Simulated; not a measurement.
# Ga2Na2P4Cs4, a composed functional: a self-consistent calculation at fixed positions

Program: an electronic-structure code (development build), plane waves with its own PAW datasets. The cell is a known structure type with other elements put in, then strained and with its atoms displaced. It was generated, and needn't be a real material.

## Input

Lengths are in Å, energies in eV and positions fractional. Keys for the starting density, mixing and convergence are left out.

```yaml
crystal:
  lattice:
    - [0.025535, 0.031759, 6.643969]
    - [7.023975, 0.004664, 0.02638]
    - [3.50433, 7.604876, -3.272847]
  atoms:
    - { symbol: Ga, position: [0.756532, 0.496824, 0.993786] }
    - { symbol: Ga, position: [0.252139, 0.502904, 0.00706] }
    - { symbol: Na, position: [0.255343, 0.991273, 0.010114] }
    - { symbol: Na, position: [0.759344, 0.006255, 0.007534] }
    - { symbol: P, position: [0.584923, 0.587049, 0.177061] }
    - { symbol: P, position: [0.395709, 0.380191, 0.825009] }
    - { symbol: P, position: [0.920048, 0.784297, 0.815747] }
    - { symbol: P, position: [0.110802, 0.214811, 0.193127] }
    - { symbol: Cs, position: [0.805482, 0.418726, 0.645299] }
    - { symbol: Cs, position: [0.184689, 0.577736, 0.347181] }
    - { symbol: Cs, position: [0.671443, 0.066482, 0.360412] }
    - { symbol: Cs, position: [0.328919, 0.924306, 0.657421] }
kpoints:
  mp_grid: { grid: [3, 3, 3], shift: [0.5, 0.0, 0.5] }
magnetization:
  spin_polarized: false
scf:
  occupations: { method: fermi_dirac }
  lower_state_search: "off"
hamiltonian:
  pseudopotentials: { kind: paw }
  xc: { exchange: b88, correlation: lda }
basis:
  ecutwfc: 420
```

## Result

- Free energy: -36785.7428 eV per cell, -3065.4786 eV per atom (its zero depends on the PAW datasets)
- Energy extrapolated to zero smearing: -36785.7424 eV per cell
- Valence electrons: 100
- k-points at the start of the run: 14
- Spin: not polarised

Electrons near each atom are the smooth valence density's integral over a sphere (radii in Å: Ga 1.40, Na 1.40, P 1.39, Cs 1.40). The spheres may overlap, only waves up to 11 Å⁻¹ are summed, and the values aren't ionic charges.

| Atom | Electrons |
|---|---|
| Ga 1 | 11.91 |
| Ga 2 | 12.07 |
| Na 3 | 8.29 |
| Na 4 | 8.26 |
| P 5 | 4.49 |
| P 6 | 4.43 |
| P 7 | 4.47 |
| P 8 | 4.47 |
| Cs 9 | 6.74 |
| Cs 10 | 6.74 |
| Cs 11 | 6.75 |
| Cs 12 | 6.74 |

Long-wave Fourier components of the smooth valence density, as its integral over the cell times exp(-iG·r), in electrons:

| h k l | d, Å | Re | Im |
|---|---|---|---|
| 0 0 1 | 7.618 | 31.0 | -0.82 |
| 0 1 1 | 6.382 | -12.3 | 0.32 |
| 0 1 0 | 6.376 | -11.8 | -0.39 |
| 1 0 0 | 6.111 | -0.93 | -0.97 |
| 1 0 -1 | 6.069 | 2.66 | -1.24 |
| 1 1 0 | 4.845 | 1.46 | 0.61 |
| 1 -1 -1 | 4.808 | -2.33 | 0.10 |
| 0 1 2 | 4.118 | -5.48 | -0.84 |
| 0 1 -1 | 4.113 | -5.80 | 0.28 |
| 1 1 1 | 4.103 | 6.04 | 0.17 |
| 1 -1 0 | 4.077 | -5.48 | -0.60 |
| 1 1 -1 | 4.074 | -4.80 | -0.01 |
| 1 -1 -2 | 4.055 | 2.62 | 0.83 |
| 1 0 1 | 4.053 | -0.83 | -0.82 |

This state isn't known to be the ground state.
